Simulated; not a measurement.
# Dy2As4Cu2, PBE: a self-consistent calculation at fixed positions

Program: an electronic-structure code (development build), plane waves with its own PAW datasets. The cell matches entry 8100826 of the Crystallography Open Database, at 1.003 times its volume per atom.

## Input

Lengths are in Å, energies in eV and positions fractional. Keys for the starting density, mixing and convergence are left out.

```yaml
crystal:
  lattice:
    - [3.88811359, 0.0, 0.0]
    - [0.0, 3.88811359, 0.0]
    - [0.0, 0.0, 9.85742908]
  atoms:
    - { symbol: Dy, position: [0.25, 0.25, 0.23753], spin: 5.0 }
    - { symbol: Dy, position: [0.75, 0.75, 0.76247], spin: -5.0 }
    - { symbol: As, position: [0.75, 0.25, 0.0] }
    - { symbol: As, position: [0.25, 0.75, 0.0] }
    - { symbol: As, position: [0.75, 0.75, 0.33898] }
    - { symbol: As, position: [0.25, 0.25, 0.66102] }
    - { symbol: Cu, position: [0.75, 0.25, 0.5], spin: 1.0 }
    - { symbol: Cu, position: [0.25, 0.75, 0.5], spin: -1.0 }
kpoints:
  mp_grid: { grid: [5, 5, 2], shift: [0.0, 0.0, 0.5] }
magnetization:
  spin_polarized: true
scf:
  occupations: { method: methfessel_paxton, width: 0.0101 }
hamiltonian:
  pseudopotentials: { kind: paw }
  xc: pbe
basis:
  ecutwfc: 420
```

## Result

- Free energy: -53891.7341 eV per cell, -6736.4668 eV per atom (its zero depends on the PAW datasets)
- Energy extrapolated to zero smearing: -53891.7340 eV per cell
- Valence electrons: 138
- k-points at the start of the run: 25 (the crystal's symmetry wasn't imposed)
- Spin: collinear
- Total spin moment of the cell: about 0.0 μB

Electrons near each atom are the smooth valence density's integral over a sphere (radii in Å: Dy 1.40, As 1.40, Cu 1.40). The spheres may overlap, only waves up to 11 Å⁻¹ are summed, and the values aren't ionic charges. The spin moments are the program's own, from other spheres that don't overlap.

| Atom | Electrons | Spin moment, μB |
|---|---|---|
| Dy 1 | 17.84 | 4.71 |
| Dy 2 | 17.83 | -4.71 |
| As 3 | 14.05 | 0.00 |
| As 4 | 14.05 | 0.00 |
| As 5 | 14.32 | 0.00 |
| As 6 | 14.32 | 0.00 |
| Cu 7 | 18.69 | 0.00 |
| Cu 8 | 18.69 | 0.00 |

Long-wave Fourier components of the smooth valence density, as its integral over the cell times exp(-iG·r), in electrons:

| h k l | d, Å | Re | Im |
|---|---|---|---|
| 0 0 1 | 9.857 | -20.5 | 0.00 |
| 0 0 2 | 4.929 | 16.0 | 0.00 |
| 0 1 1 | 3.617 | -9.13 | 0.00 |
| 0 1 -1 | 3.617 | 9.14 | 0.00 |
| 1 0 1 | 3.617 | -9.14 | 0.00 |
| 1 0 -1 | 3.617 | 9.14 | 0.00 |
| 0 0 3 | 3.286 | 5.83 | 0.00 |
| 0 1 2 | 3.053 | -22.3 | 0.00 |
| 0 1 -2 | 3.053 | 22.3 | 0.00 |
| 1 0 2 | 3.053 | -22.3 | 0.00 |
| 1 0 -2 | 3.053 | 22.3 | 0.00 |
| 1 1 0 | 2.749 | 4.45 | 0.00 |
| 1 -1 0 | 2.749 | -4.45 | 0.00 |
| 1 1 1 | 2.648 | -0.97 | -0.01 |

This state isn't known to be the ground state. An open f shell has many self-consistent states, and a run often ends in a higher one.
